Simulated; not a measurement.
# Co4B2, r2SCAN: a self-consistent calculation at fixed positions

Program: an electronic-structure code (development build), plane waves with its own PAW datasets. The cell matches entry 1010475 of the Crystallography Open Database, at 1.013 times its volume per atom.

## Input

Lengths are in Å, energies in eV and positions fractional. Keys for the starting density, mixing and convergence are left out.

```yaml
crystal:
  lattice:
    - [-2.513724, 2.513724, 2.115023]
    - [2.513724, -2.513724, 2.115023]
    - [2.513724, 2.513724, -2.115023]
  atoms:
    - { symbol: Co, position: [0.417, 0.417, 0.334] }
    - { symbol: Co, position: [0.583, 0.917, 0.0] }
    - { symbol: Co, position: [0.083, 0.083, 0.666] }
    - { symbol: Co, position: [0.917, 0.583, 0.0] }
    - { symbol: B, position: [0.0, 0.5, 0.5] }
    - { symbol: B, position: [0.5, 0.0, 0.5] }
kpoints:
  mp_grid: { grid: [6, 6, 5], shift: [0.0, 0.0, 0.0] }
magnetization:
  spin_polarized: false
scf:
  occupations: { method: cold, width: 0.0763 }
  lower_state_search: "off"
hamiltonian:
  pseudopotentials: { kind: paw }
  xc: r2scan
basis:
  ecutwfc: 500
```

## Result

- Free energy: -20839.2035 eV per cell, -3473.2006 eV per atom (its zero depends on the PAW datasets)
- Energy extrapolated to zero smearing: -20839.2021 eV per cell
- Valence electrons: 74
- k-points at the start of the run: 55
- Spin: not polarised

Electrons near each atom are the smooth valence density's integral over a sphere (radii in Å: Co 1.39, B 1.15). The spheres may overlap, only waves up to 11 Å⁻¹ are summed, and the values aren't ionic charges.

| Atom | Electrons |
|---|---|
| Co 1 | 17.29 |
| Co 2 | 17.29 |
| Co 3 | 17.29 |
| Co 4 | 17.29 |
| B 5 | 3.10 |
| B 6 | 3.10 |

Long-wave Fourier components of the smooth valence density, as its integral over the cell times exp(-iG·r), in electrons:

| h k l | d, Å | Re | Im |
|---|---|---|---|
| 0 0 1 | 3.555 | 10.1 | 0.00 |
| 1 -1 0 | 3.555 | 10.1 | 0.00 |
| 1 -1 1 | 2.514 | -21.0 | 0.00 |
| 1 -1 -1 | 2.514 | -21.0 | 0.00 |
| 1 1 -1 | 2.115 | -38.9 | 0.00 |
| 2 -1 -1 | 1.985 | 0.00 | -28.4 |
| 0 1 1 | 1.985 | 0.00 | 28.4 |
| 0 1 -2 | 1.985 | 0.00 | 28.4 |
| 1 0 1 | 1.985 | 0.00 | 28.4 |
| 1 0 -2 | 1.985 | 0.00 | 28.4 |
| 1 -2 0 | 1.985 | 0.00 | 28.4 |
| 1 -2 1 | 1.985 | 0.00 | 28.4 |
| 2 -1 0 | 1.985 | 0.00 | -28.4 |
| 0 2 -1 | 1.818 | -9.25 | 0.00 |

This state isn't known to be the ground state.
